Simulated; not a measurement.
# S4GeHgCu2, r2SCAN: a self-consistent calculation at fixed positions

Program: an electronic-structure code (development build), plane waves with its own PAW datasets. The cell matches entry 1532032 of the Crystallography Open Database, at 1.033 times its volume per atom.

## Input

Lengths are in Å, energies in eV and positions fractional. Keys for the starting density, mixing and convergence are left out.

```yaml
crystal:
  lattice:
    - [-2.77313329, 2.77313329, 5.32779383]
    - [2.77313329, -2.77313329, 5.32779383]
    - [2.77313329, 2.77313329, -5.32779383]
  atoms:
    - { symbol: S, position: [0.4, 0.4, 0.5358] }
    - { symbol: S, position: [0.6, 0.1358, 0.0] }
    - { symbol: S, position: [0.8642, 0.8642, 0.4642] }
    - { symbol: S, position: [0.1358, 0.6, 0.0] }
    - { symbol: Ge, position: [0.5, 0.5, 0.0] }
    - { symbol: Hg, position: [0.0, 0.0, 0.0] }
    - { symbol: Cu, position: [0.75, 0.25, 0.5] }
    - { symbol: Cu, position: [0.25, 0.75, 0.5] }
kpoints:
  mp_grid: { grid: [4, 4, 5], shift: [0.0, 0.0, 0.5] }
magnetization:
  spin_polarized: true
scf:
  occupations: { method: fermi_dirac, width: 0.0681 }
hamiltonian:
  pseudopotentials: { kind: paw }
  xc: r2scan
basis:
  ecutwfc: 500
```

## Result

- Free energy: -35019.3835 eV per cell, -4377.4229 eV per atom (its zero depends on the PAW datasets)
- Energy extrapolated to zero smearing: -35019.3833 eV per cell
- Valence electrons: 96
- k-points at the start of the run: 27
- Spin: collinear, with every site's spin moment under 0.01 μB

Electrons near each atom are the smooth valence density's integral over a sphere (radii in Å: S 1.32, Ge 1.40, Hg 1.40, Cu 1.40). The spheres may overlap, only waves up to 11 Å⁻¹ are summed, and the values aren't ionic charges.

| Atom | Electrons |
|---|---|
| S 1 | 5.42 |
| S 2 | 5.42 |
| S 3 | 5.42 |
| S 4 | 5.42 |
| Ge 5 | 13.11 |
| Hg 6 | 18.65 |
| Cu 7 | 18.67 |
| Cu 8 | 18.67 |

Long-wave Fourier components of the smooth valence density, as its integral over the cell times exp(-iG·r), in electrons:

| h k l | d, Å | Re | Im |
|---|---|---|---|
| 1 1 -1 | 5.328 | -7.25 | 0.00 |
| 0 1 0 | 4.920 | 3.38 | 0.00 |
| 0 1 -1 | 4.920 | 3.38 | 0.00 |
| 1 0 0 | 4.920 | 3.38 | 0.00 |
| 1 0 -1 | 4.920 | 3.38 | 0.00 |
| 0 0 1 | 3.922 | -6.33 | 0.00 |
| 1 -1 0 | 3.922 | -6.33 | 0.00 |
| 0 2 -1 | 3.158 | 52.6 | -11.2 |
| 1 1 0 | 3.158 | 52.6 | 11.2 |
| 1 1 -2 | 3.158 | 52.6 | 11.2 |
| 2 0 -1 | 3.158 | 52.6 | -11.2 |
| 1 2 -2 | 2.991 | 3.92 | 0.00 |
| 1 2 -1 | 2.991 | 3.92 | 0.00 |
| 2 1 -2 | 2.991 | 3.92 | 0.00 |

This state isn't known to be the ground state.
